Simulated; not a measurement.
# NiMn3N, PBE: a self-consistent calculation at fixed positions

Program: an electronic-structure code (development build), plane waves with its own PAW datasets. The cell is a known structure type with other elements put in, then strained and with its atoms displaced. It was generated, and needn't be a real material.

## Input

Lengths are in Å, energies in eV and positions fractional. Keys for the starting density, mixing and convergence are left out.

```yaml
crystal:
  lattice:
    - [3.856009, 0.054971, -0.03185]
    - [0.054971, 3.931058, 0.022652]
    - [-0.03185, 0.022652, 3.994733]
  atoms:
    - { symbol: Ni, position: [0.990015, 0.989149, 0.009425] }
    - { symbol: Mn, position: [0.001831, 0.526231, 0.499747] }
    - { symbol: Mn, position: [0.502887, 0.015946, 0.487926] }
    - { symbol: Mn, position: [0.502671, 0.499196, 0.995622] }
    - { symbol: "N", position: [0.499719, 0.486462, 0.50687] }
kpoints:
  mp_grid: { grid: [5, 5, 5], shift: [0.0, 0.5, 0.0] }
magnetization:
  spin_polarized: false
scf:
  occupations: { method: fermi_dirac }
  lower_state_search: "off"
hamiltonian:
  pseudopotentials: { kind: paw }
  xc: pbe
basis:
  ecutwfc: 420
```

## Result

- Free energy: -17919.5368 eV per cell, -3583.9074 eV per atom (its zero depends on the PAW datasets)
- Energy extrapolated to zero smearing: -17919.3826 eV per cell
- Valence electrons: 68
- k-points at the start of the run: 63
- Spin: not polarised

Electrons near each atom are the smooth valence density's integral over a sphere (radii in Å: Ni 1.38, Mn 1.40, N 1.02). The spheres may overlap, only waves up to 11 Å⁻¹ are summed, and the values aren't ionic charges.

| Atom | Electrons |
|---|---|
| Ni 1 | 17.41 |
| Mn 2 | 14.90 |
| Mn 3 | 14.86 |
| Mn 4 | 14.73 |
| N 5 | 5.14 |

Long-wave Fourier components of the smooth valence density, as the integral over the cell of the density times exp(-iG·r), in electrons:

| h k l | d, Å | Re | Im |
|---|---|---|---|
| 0 0 1 | 3.994 | -0.68 | -1.33 |
| 0 1 0 | 3.930 | -0.57 | 1.40 |
| 1 0 0 | 3.854 | -0.63 | 1.22 |
| 0 1 1 | 2.818 | 6.18 | -1.45 |
| 1 0 -1 | 2.797 | 6.15 | 1.39 |
| 1 1 0 | 2.792 | 6.37 | 4.82 |
| 0 1 -1 | 2.785 | 6.16 | 2.42 |
| 1 0 1 | 2.751 | 6.21 | 0.47 |
| 1 -1 0 | 2.713 | 6.32 | -2.85 |
| 1 1 -1 | 2.292 | 34.0 | -1.64 |
| 1 1 1 | 2.284 | 34.2 | -0.99 |
| 1 -1 -1 | 2.265 | 34.0 | 1.63 |
| 1 -1 1 | 2.224 | 33.4 | 2.21 |
| 0 0 2 | 1.997 | 34.7 | 0.15 |

This state isn't known to be the ground state. Spin polarisation was switched off, and a magnetic state may lie much lower.
